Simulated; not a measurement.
# TeK2Cl6, PBE: a self-consistent calculation at fixed positions

Program: an electronic-structure code (development build), plane waves with its own PAW datasets. The cell matches entry 1010188 of the Crystallography Open Database, at 1.006 times its volume per atom.

## Input

Lengths are in Å, energies in eV and positions fractional. Keys for the starting density, mixing and convergence are left out.

```yaml
crystal:
  lattice:
    - [0.0, 7.185188, 0.0]
    - [7.185188, 0.0, 0.0]
    - [3.592594, 3.592594, -5.08074]
  atoms:
    - { symbol: Te, position: [0.0, 0.0, 0.0] }
    - { symbol: K, position: [0.25, 0.75, 0.5] }
    - { symbol: K, position: [0.75, 0.25, 0.5] }
    - { symbol: Cl, position: [0.25, 0.25, 0.5] }
    - { symbol: Cl, position: [0.75, 0.75, 0.5] }
    - { symbol: Cl, position: [0.251, 0.251, 0.0] }
    - { symbol: Cl, position: [0.251, 0.749, 0.0] }
    - { symbol: Cl, position: [0.749, 0.749, 0.0] }
    - { symbol: Cl, position: [0.749, 0.251, 0.0] }
kpoints:
  mp_grid: { grid: [3, 3, 4], shift: [0.0, 0.0, 0.0] }
magnetization:
  spin_polarized: false
scf:
  occupations: { method: fermi_dirac }
  lower_state_search: "off"
hamiltonian:
  pseudopotentials: { kind: paw }
  xc: pbe
basis:
  ecutwfc: 420
```

## Result

- Free energy: -16543.7165 eV per cell, -1838.1907 eV per atom (its zero depends on the PAW datasets)
- Energy extrapolated to zero smearing: -16543.7165 eV per cell
- Valence electrons: 76
- k-points at the start of the run: 14
- Spin: not polarised

Electrons near each atom are the smooth valence density's integral over a sphere (radii in Å: Te 1.40, K 1.40, Cl 1.28). The spheres may overlap, only waves up to 11 Å⁻¹ are summed, and the values aren't ionic charges.

| Atom | Electrons |
|---|---|
| Te 1 | 13.85 |
| K 2 | 7.77 |
| K 3 | 7.77 |
| Cl 4 | 6.19 |
| Cl 5 | 6.19 |
| Cl 6 | 6.19 |
| Cl 7 | 6.19 |
| Cl 8 | 6.19 |
| Cl 9 | 6.19 |

Long-wave Fourier components of the smooth valence density, as its integral over the cell times exp(-iG·r), in electrons:

| h k l | d, Å | Re | Im |
|---|---|---|---|
| 0 1 0 | 5.867 | 13.2 | 0.00 |
| 0 1 1 | 5.867 | 13.2 | 0.00 |
| 1 0 0 | 5.867 | 13.2 | 0.00 |
| 1 0 1 | 5.867 | 13.2 | 0.00 |
| 0 0 1 | 5.081 | 9.81 | 0.00 |
| 1 1 1 | 5.081 | 9.81 | 0.00 |
| 1 -1 0 | 5.081 | 9.81 | 0.00 |
| 1 1 0 | 3.593 | 13.3 | 0.00 |
| 1 1 2 | 3.593 | 13.3 | 0.00 |
| 1 -1 1 | 3.593 | 13.3 | 0.00 |
| 1 -1 -1 | 3.593 | 13.3 | 0.00 |
| 0 2 1 | 3.593 | 13.3 | 0.00 |
| 2 0 1 | 3.593 | 13.3 | 0.00 |
| 0 1 2 | 3.064 | 9.27 | 0.00 |

This state isn't known to be the ground state.
